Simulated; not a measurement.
# TmSi2Ru2, PBE +U: a self-consistent calculation at fixed positions

Program: an electronic-structure code (development build), plane waves with its own PAW datasets. The cell matches entry 1538177 of the Crystallography Open Database, at 0.962 times its volume per atom.

## Input

Lengths are in Å, energies in eV and positions fractional. Keys for the starting density, mixing and convergence are left out.

```yaml
crystal:
  lattice:
    - [-2.04495184, 2.04495184, 4.67426025]
    - [2.04495184, -2.04495184, 4.67426025]
    - [2.04495184, 2.04495184, -4.67426025]
  atoms:
    - { symbol: Tm, position: [0.0, 0.0, 0.0], spin: 2.0 }
    - { symbol: Si, position: [0.375, 0.375, 0.0], spin: 0.0 }
    - { symbol: Si, position: [0.625, 0.625, 0.0], spin: 0.0 }
    - { symbol: Ru, position: [0.75, 0.25, 0.5], spin: 2.0 }
    - { symbol: Ru, position: [0.25, 0.75, 0.5], spin: 2.0 }
kpoints:
  mp_grid: { grid: [5, 5, 6], shift: [0.5, 0.5, 0.0] }
magnetization:
  spin_polarized: true
scf:
  occupations: { method: fermi_dirac }
hamiltonian:
  pseudopotentials: { kind: paw }
  xc: pbe
  hubbard:
    projectors: all-electron-ortho-atomic
    sites: [{ species: Tm, l: f, u_eff: 5.33 }]
basis:
  ecutwfc: 420
```

## Result

- Free energy: -25943.6265 eV per cell, -5188.7253 eV per atom (its zero depends on the PAW datasets)
- Energy extrapolated to zero smearing: -25943.5630 eV per cell
- Valence electrons: 63
- k-points at the start of the run: 76 (the crystal's symmetry wasn't imposed)
- Spin: collinear
- Total spin moment of the cell: about 1.8 μB

Electrons near each atom are the smooth valence density's integral over a sphere (radii in Å: Tm 1.40, Si 1.40, Ru 1.40). The spheres may overlap, only waves up to 11 Å⁻¹ are summed, and the values aren't ionic charges. The spin moments are the program's own, from other spheres that don't overlap.

| Atom | Electrons | Spin moment, μB |
|---|---|---|
| Tm 1 | 20.80 | 1.77 |
| Si 2 | 4.20 | 0.00 |
| Si 3 | 4.20 | 0.00 |
| Ru 4 | 15.59 | 0.01 |
| Ru 5 | 15.59 | 0.01 |

Eigenvalues of the Hubbard occupation matrices (spin up; spin down):

- Tm 1 4f: 1.00 1.00 1.00 1.00 1.00 1.00 1.00; 0.01 0.25 1.00 1.00 1.00 1.00 1.00

Long-wave Fourier components of the smooth valence density, as its integral over the cell times exp(-iG·r), in electrons:

| h k l | d, Å | Re | Im |
|---|---|---|---|
| 1 1 -1 | 4.674 | -6.74 | 0.00 |
| 0 1 0 | 3.747 | 15.0 | 0.00 |
| 0 1 -1 | 3.747 | 15.0 | 0.00 |
| 1 0 0 | 3.747 | 15.0 | 0.00 |
| 1 0 -1 | 3.747 | 15.0 | 0.00 |
| 0 0 1 | 2.892 | -1.44 | 0.00 |
| 1 -1 0 | 2.892 | -1.44 | 0.00 |
| 1 2 -2 | 2.479 | 14.6 | 0.00 |
| 1 2 -1 | 2.479 | 14.6 | 0.00 |
| 2 1 -2 | 2.479 | 14.6 | 0.00 |
| 2 1 -1 | 2.479 | 14.6 | 0.00 |
| 0 2 -1 | 2.459 | 29.3 | 0.00 |
| 1 1 0 | 2.459 | 29.3 | 0.00 |
| 1 1 -2 | 2.459 | 29.3 | 0.00 |

This state isn't known to be the ground state. An open f shell has many self-consistent states, and a run often ends in a higher one.
